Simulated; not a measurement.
# P8Na8, r2SCAN: a self-consistent calculation at fixed positions

Program: an electronic-structure code (development build), plane waves with its own PAW datasets. The cell is strained, with displaced atoms. It was generated, and needn't be a real material.

## Input

Lengths are in Å, energies in eV and positions fractional. Keys for the starting density, mixing and convergence are left out.

```yaml
crystal:
  lattice:
    - [6.2564, 0.047097, 0.06147]
    - [0.044016, 5.897763, 0.099195]
    - [0.103252, 0.17828, 10.207499]
  atoms:
    - { symbol: P, position: [0.437925, 0.40413, 0.135469] }
    - { symbol: P, position: [0.063194, 0.599082, 0.63729] }
    - { symbol: P, position: [0.920744, 0.102521, 0.868149] }
    - { symbol: P, position: [0.577769, 0.874299, 0.366597] }
    - { symbol: P, position: [0.298998, 0.145409, 0.269165] }
    - { symbol: P, position: [0.190811, 0.846089, 0.7845] }
    - { symbol: P, position: [0.8073, 0.367822, 0.723531] }
    - { symbol: P, position: [0.697436, 0.646928, 0.209029] }
    - { symbol: Na, position: [0.415415, 0.893793, 0.02601] }
    - { symbol: Na, position: [0.077513, 0.083841, 0.520603] }
    - { symbol: Na, position: [0.929529, 0.594688, 0.965697] }
    - { symbol: Na, position: [0.594315, 0.403934, 0.460677] }
    - { symbol: Na, position: [0.137048, 0.643521, 0.338314] }
    - { symbol: Na, position: [0.365724, 0.381175, 0.829371] }
    - { symbol: Na, position: [0.648307, 0.863287, 0.692756] }
    - { symbol: Na, position: [0.888365, 0.127105, 0.167613] }
kpoints:
  mp_grid: { grid: [3, 3, 2], shift: [0.5, 0.5, 0.0] }
magnetization:
  spin_polarized: false
scf:
  occupations: { method: fermi_dirac, width: 0.0899 }
  lower_state_search: "off"
hamiltonian:
  pseudopotentials: { kind: paw }
  xc: r2scan
basis:
  ecutwfc: 500
```

## Result

- Free energy: -17989.4626 eV per cell, -1124.3414 eV per atom (its zero depends on the PAW datasets)
- Energy extrapolated to zero smearing: -17989.4624 eV per cell
- Valence electrons: 112
- k-points at the start of the run: 10
- Spin: not polarised

Electrons near each atom are the smooth valence density's integral over a sphere (radii in Å: P 1.39, Na 1.40). The spheres may overlap, only waves up to 11 Å⁻¹ are summed, and the values aren't ionic charges.

| Atom | Electrons |
|---|---|
| P 1 | 4.55 |
| P 2 | 4.54 |
| P 3 | 4.49 |
| P 4 | 4.41 |
| P 5 | 4.52 |
| P 6 | 4.50 |
| P 7 | 4.62 |
| P 8 | 4.57 |
| Na 9 | 8.24 |
| Na 10 | 8.21 |
| Na 11 | 8.26 |
| Na 12 | 8.22 |
| Na 13 | 8.21 |
| Na 14 | 8.23 |
| Na 15 | 8.23 |
| Na 16 | 8.24 |

Long-wave Fourier components of the smooth valence density, as the integral over the cell of the density times exp(-iG·r), in electrons:

| h k l | d, Å | Re | Im |
|---|---|---|---|
| 0 0 1 | 10.202 | 1.77 | 0.28 |
| 1 0 0 | 6.255 | 2.35 | 0.33 |
| 0 1 0 | 5.895 | -0.96 | 2.94 |
| 1 0 1 | 5.380 | -2.45 | 0.79 |
| 1 0 -1 | 5.287 | 0.30 | -1.82 |
| 0 1 1 | 5.181 | -1.04 | 1.78 |
| 0 0 2 | 5.101 | -3.51 | 3.61 |
| 0 1 -1 | 5.030 | 1.47 | 3.94 |
| 1 1 0 | 4.321 | 2.57 | -0.64 |
| 1 -1 0 | 4.259 | 1.64 | 0.45 |
| 1 1 1 | 4.035 | -11.7 | -7.06 |
| 1 0 2 | 3.991 | 12.9 | -2.66 |
| 1 -1 -1 | 3.946 | -7.04 | -0.91 |
| 1 1 -1 | 3.925 | -6.79 | 6.69 |

This state isn't known to be the ground state.
